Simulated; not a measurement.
# O3PdSr2, PBEsol: a self-consistent calculation at fixed positions

Program: an electronic-structure code (development build), plane waves with its own PAW datasets. The cell matches entry 1531926 of the Crystallography Open Database, at 1.038 times its volume per atom.

## Input

Lengths are in Å, energies in eV and positions fractional. Keys for the starting density, mixing and convergence are left out.

```yaml
crystal:
  lattice:
    - [-2.01741183, 1.79162371, 6.50381174]
    - [2.01741183, -1.79162371, 6.50381174]
    - [2.01741183, 1.79162371, -6.50381174]
  atoms:
    - { symbol: O, position: [0.0, 0.5, 0.5] }
    - { symbol: Pd, position: [0.0, 0.0, 0.0] }
    - { symbol: O, position: [0.161, 0.161, 0.0] }
    - { symbol: O, position: [0.839, 0.839, 0.0] }
    - { symbol: Sr, position: [0.353, 0.353, 0.0] }
    - { symbol: Sr, position: [0.647, 0.647, 0.0] }
kpoints:
  mp_grid: { grid: [5, 5, 7], shift: [0.5, 0.0, 0.0] }
magnetization:
  spin_polarized: false
scf:
  occupations: { method: gaussian, width: 0.0629 }
  lower_state_search: "off"
hamiltonian:
  pseudopotentials: { kind: paw }
  xc: pbesol
basis:
  ecutwfc: 420
```

## Result

- Free energy: -15578.6178 eV per cell, -2596.4363 eV per atom (its zero depends on the PAW datasets)
- Energy extrapolated to zero smearing: -15578.6173 eV per cell
- Valence electrons: 56
- k-points at the start of the run: 88
- Spin: not polarised

Electrons near each atom are the smooth valence density's integral over a sphere (radii in Å: O 0.95, Pd 1.40, Sr 1.40). The spheres may overlap, only waves up to 11 Å⁻¹ are summed, and the values aren't ionic charges.

| Atom | Electrons |
|---|---|
| O 1 | 5.67 |
| Pd 2 | 17.52 |
| O 3 | 5.57 |
| O 4 | 5.57 |
| Sr 5 | 8.09 |
| Sr 6 | 8.09 |

Long-wave Fourier components of the smooth valence density, as its integral over the cell times exp(-iG·r), in electrons:

| h k l | d, Å | Re | Im |
|---|---|---|---|
| 1 1 -1 | 6.504 | 12.4 | 0.00 |
| 0 1 0 | 3.854 | 6.70 | 0.00 |
| 1 0 -1 | 3.854 | 6.70 | 0.00 |
| 0 1 -1 | 3.455 | 16.1 | 0.00 |
| 1 0 0 | 3.455 | 16.1 | 0.00 |
| 2 2 -2 | 3.252 | 2.39 | 0.00 |
| 1 2 -1 | 2.954 | 6.62 | 0.00 |
| 2 1 -2 | 2.954 | 6.62 | 0.00 |
| 1 2 -2 | 2.762 | 14.3 | 0.00 |
| 2 1 -1 | 2.762 | 14.3 | 0.00 |
| 0 0 1 | 2.679 | 22.6 | 0.00 |
| 1 -1 0 | 2.679 | 22.6 | 0.00 |
| 0 2 -1 | 2.477 | 0.44 | 0.00 |
| 1 1 0 | 2.477 | 0.44 | 0.00 |

This state isn't known to be the ground state.
